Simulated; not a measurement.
# Ni5O6H2, PBE +U: a self-consistent calculation at fixed positions

Program: an electronic-structure code (development build), plane waves with its own PAW datasets. The cell is a known structure type with other elements put in, at an estimated volume. It was generated, and needn't be a real material.

## Input

Lengths are in Å, energies in eV and positions fractional. Keys for the starting density, mixing and convergence are left out.

```yaml
crystal:
  lattice:
    - [2.87010933, 0.0, 0.0]
    - [-1.43505416, 2.48558809, 0.0]
    - [0.0, 0.0, 14.16122324]
  atoms:
    - { symbol: Ni, position: [0.6667, 0.3333, 0.1667], spin: 2.0 }
    - { symbol: Ni, position: [0.3333, 0.6667, 0.8333], spin: 2.0 }
    - { symbol: O, position: [0.6667, 0.3333, 0.9167] }
    - { symbol: O, position: [0.3333, 0.6667, 0.0833] }
    - { symbol: O, position: [0.6667, 0.3333, 0.407] }
    - { symbol: O, position: [0.3333, 0.6667, 0.593] }
    - { symbol: Ni, position: [0.0, 0.0, 0.0], spin: 2.0 }
    - { symbol: O, position: [0.0, 0.0, 0.7502] }
    - { symbol: O, position: [0.0, 0.0, 0.2498] }
    - { symbol: H, position: [0.6667, 0.3333, 0.4732] }
    - { symbol: H, position: [0.3333, 0.6667, 0.5268] }
    - { symbol: Ni, position: [0.3333, 0.6667, 0.3332], spin: -2.0 }
    - { symbol: Ni, position: [0.6667, 0.3333, 0.6668], spin: -2.0 }
kpoints:
  mp_grid: { grid: [7, 7, 2], shift: [0.0, 0.0, 0.0] }
magnetization:
  spin_polarized: true
scf:
  occupations: { method: fermi_dirac }
hamiltonian:
  pseudopotentials: { kind: paw }
  xc: pbe
  hubbard:
    projectors: all-electron-ortho-atomic
    sites: [{ species: Ni, l: d, u_eff: 4.94 }]
basis:
  ecutwfc: 420
```

## Result

- Free energy: -32623.1214 eV per cell, -2509.4709 eV per atom (its zero depends on the PAW datasets)
- Energy extrapolated to zero smearing: -32623.1214 eV per cell
- Valence electrons: 128
- k-points at the start of the run: 32
- Spin: collinear
- Total spin moment of the cell: about -2.0 μB

Electrons near each atom are the smooth valence density's integral over a sphere (radii in Å: Ni 1.38, O 0.95, H 0.66). The spheres may overlap, only waves up to 11 Å⁻¹ are summed, and the values aren't ionic charges. The spin moments are the program's own, from other spheres that don't overlap.

| Atom | Electrons | Spin moment, μB |
|---|---|---|
| Ni 1 | 17.88 | 1.60 |
| Ni 2 | 17.88 | 1.60 |
| O 3 | 5.81 | 0.00 |
| O 4 | 5.81 | 0.00 |
| O 5 | 5.99 | -0.05 |
| O 6 | 5.99 | -0.05 |
| Ni 7 | 17.88 | -1.60 |
| O 8 | 5.81 | -0.01 |
| O 9 | 5.81 | -0.01 |
| H 10 | 1.14 | 0.00 |
| H 11 | 1.14 | 0.00 |
| Ni 12 | 18.09 | -1.62 |
| Ni 13 | 18.09 | -1.62 |

Long-wave Fourier components of the smooth valence density, as its integral over the cell times exp(-iG·r), in electrons:

| h k l | d, Å | Re | Im |
|---|---|---|---|
| 0 0 1 | 14.161 | 16.2 | 0.00 |
| 0 0 2 | 7.081 | -16.6 | 0.00 |
| 0 0 3 | 4.720 | 16.4 | 0.00 |
| 0 0 4 | 3.540 | -15.4 | 0.00 |
| 0 0 5 | 2.832 | 13.6 | 0.00 |
| 0 1 0 | 2.486 | -12.6 | 0.00 |
| 1 0 0 | 2.486 | -12.6 | 0.00 |
| 1 -1 0 | 2.486 | -12.7 | 0.00 |
| 0 1 1 | 2.448 | 11.9 | 0.00 |
| 0 1 -1 | 2.448 | 12.9 | 0.00 |
| 1 0 1 | 2.448 | 12.9 | 0.00 |
| 1 0 -1 | 2.448 | 11.9 | 0.00 |
| 1 -1 1 | 2.448 | 11.9 | 0.00 |
| 1 -1 -1 | 2.448 | 12.9 | 0.00 |

This state isn't known to be the ground state.
